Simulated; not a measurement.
# CuAgCa2N2, PBEsol: a self-consistent calculation at fixed positions

Program: an electronic-structure code (development build), plane waves with its own PAW datasets. The cell is a crystal's, with a point defect. It was generated, and needn't be a real material.

## Input

Lengths are in Å, energies in eV and positions fractional. Keys for the starting density, mixing and convergence are left out.

```yaml
crystal:
  lattice:
    - [3.555878, -0.04996, 0.009983]
    - [-0.04996, 3.561242, 0.043976]
    - [0.021135, 0.0931, 7.829154]
  atoms:
    - { symbol: Cu, position: [0.972166, 0.500199, 0.08735] }
    - { symbol: Ag, position: [0.516928, 0.983732, 0.920744] }
    - { symbol: Ca, position: [0.988183, 0.50833, 0.651155] }
    - { symbol: Ca, position: [0.508347, 0.027919, 0.348838] }
    - { symbol: "N", position: [0.005394, 0.488729, 0.343986] }
    - { symbol: "N", position: [0.492162, 0.987941, 0.662708] }
kpoints:
  mp_grid: { grid: [5, 5, 3], shift: [0.5, 0.5, 0.0] }
magnetization:
  spin_polarized: false
scf:
  occupations: { method: fermi_dirac }
  lower_state_search: "off"
hamiltonian:
  pseudopotentials: { kind: paw }
  xc: pbesol
basis:
  ecutwfc: 420
```

## Result

- Free energy: -18456.6903 eV per cell, -3076.1150 eV per atom (its zero depends on the PAW datasets)
- Energy extrapolated to zero smearing: -18456.6217 eV per cell
- Valence electrons: 68
- k-points at the start of the run: 38
- Spin: not polarised

Electrons near each atom are the smooth valence density's integral over a sphere (radii in Å: Cu 1.40, Ag 1.40, Ca 1.40, N 1.02). The spheres may overlap, only waves up to 11 Å⁻¹ are summed, and the values aren't ionic charges.

| Atom | Electrons |
|---|---|
| Cu 1 | 18.40 |
| Ag 2 | 18.14 |
| Ca 3 | 8.62 |
| Ca 4 | 8.60 |
| N 5 | 4.65 |
| N 6 | 4.69 |

Long-wave Fourier components of the smooth valence density, as its integral over the cell times exp(-iG·r), in electrons:

| h k l | d, Å | Re | Im |
|---|---|---|---|
| 0 0 1 | 7.827 | 15.4 | -0.88 |
| 0 0 2 | 3.914 | 7.48 | -1.78 |
| 0 1 0 | 3.559 | -1.71 | 0.68 |
| 1 0 0 | 3.555 | 1.38 | 4.70 |
| 0 1 1 | 3.270 | -3.23 | 12.3 |
| 1 0 1 | 3.244 | 1.53 | -7.22 |
| 1 0 -1 | 3.229 | 0.27 | 13.6 |
| 0 1 -1 | 3.211 | 1.13 | -8.93 |
| 0 1 2 | 2.666 | 0.29 | 26.6 |
| 1 0 2 | 2.639 | 1.36 | -23.8 |
| 1 0 -2 | 2.623 | -0.96 | 27.0 |
| 0 0 3 | 2.609 | 15.5 | -2.65 |
| 0 1 -2 | 2.602 | -0.81 | -24.5 |
| 1 -1 0 | 2.551 | -39.2 | -0.88 |

This state isn't known to be the ground state.
